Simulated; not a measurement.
# Pt5Sr, r2SCAN: a self-consistent calculation at fixed positions

Program: an electronic-structure code (development build), plane waves with its own PAW datasets. The cell is strained, with displaced atoms. It was generated, and needn't be a real material.

## Input

Lengths are in Å, energies in eV and positions fractional. Keys for the starting density, mixing and convergence are left out.

```yaml
crystal:
  lattice:
    - [5.253999, -0.0078, -0.019269]
    - [-2.633755, 4.546602, 0.004876]
    - [-0.015581, -0.004443, 4.265884]
  atoms:
    - { symbol: Pt, position: [0.553146, 0.038926, 0.533614] }
    - { symbol: Pt, position: [0.476664, 0.469578, 0.494796] }
    - { symbol: Pt, position: [0.986592, 0.509275, 0.505363] }
    - { symbol: Pt, position: [0.38946, 0.654279, 0.019299] }
    - { symbol: Pt, position: [0.657273, 0.314627, 0.007868] }
    - { symbol: Sr, position: [0.980726, 0.00402, 0.973243] }
kpoints:
  mp_grid: { grid: [4, 4, 4], shift: [0.0, 0.0, 0.0] }
magnetization:
  spin_polarized: false
scf:
  occupations: { method: fermi_dirac }
  lower_state_search: "off"
hamiltonian:
  pseudopotentials: { kind: paw }
  xc: r2scan
basis:
  ecutwfc: 500
```

## Result

- Free energy: -66240.0299 eV per cell, -11040.0050 eV per atom (its zero depends on the PAW datasets)
- Energy extrapolated to zero smearing: -66239.9608 eV per cell
- Valence electrons: 100
- k-points at the start of the run: 36
- Spin: not polarised

Electrons near each atom are the smooth valence density's integral over a sphere (radii in Å: Pt 1.40, Sr 1.40). The spheres may overlap, only waves up to 11 Å⁻¹ are summed, and the values aren't ionic charges.

| Atom | Electrons |
|---|---|
| Pt 1 | 17.53 |
| Pt 2 | 17.50 |
| Pt 3 | 17.34 |
| Pt 4 | 17.34 |
| Pt 5 | 17.48 |
| Sr 6 | 8.24 |

Long-wave Fourier components of the smooth valence density, as its integral over the cell times exp(-iG·r), in electrons:

| h k l | d, Å | Re | Im |
|---|---|---|---|
| 1 -1 0 | 4.554 | -16.6 | 1.92 |
| 0 1 0 | 4.543 | -21.3 | -6.83 |
| 1 0 0 | 4.542 | -25.4 | 7.39 |
| 0 0 1 | 4.266 | -7.10 | 1.66 |
| 1 -1 -1 | 3.122 | 7.76 | 5.43 |
| 1 0 -1 | 3.121 | 1.59 | -0.78 |
| 0 1 -1 | 3.113 | 4.46 | -1.16 |
| 0 1 1 | 3.106 | 6.68 | 7.00 |
| 1 -1 1 | 3.105 | 8.91 | 1.71 |
| 1 0 1 | 3.098 | -1.16 | 0.58 |
| 1 -2 0 | 2.627 | 12.0 | -3.04 |
| 2 -1 0 | 2.627 | 9.67 | -12.7 |
| 1 1 0 | 2.620 | 13.5 | 7.48 |
| 2 -2 0 | 2.277 | 15.1 | 6.77 |

This state isn't known to be the ground state.
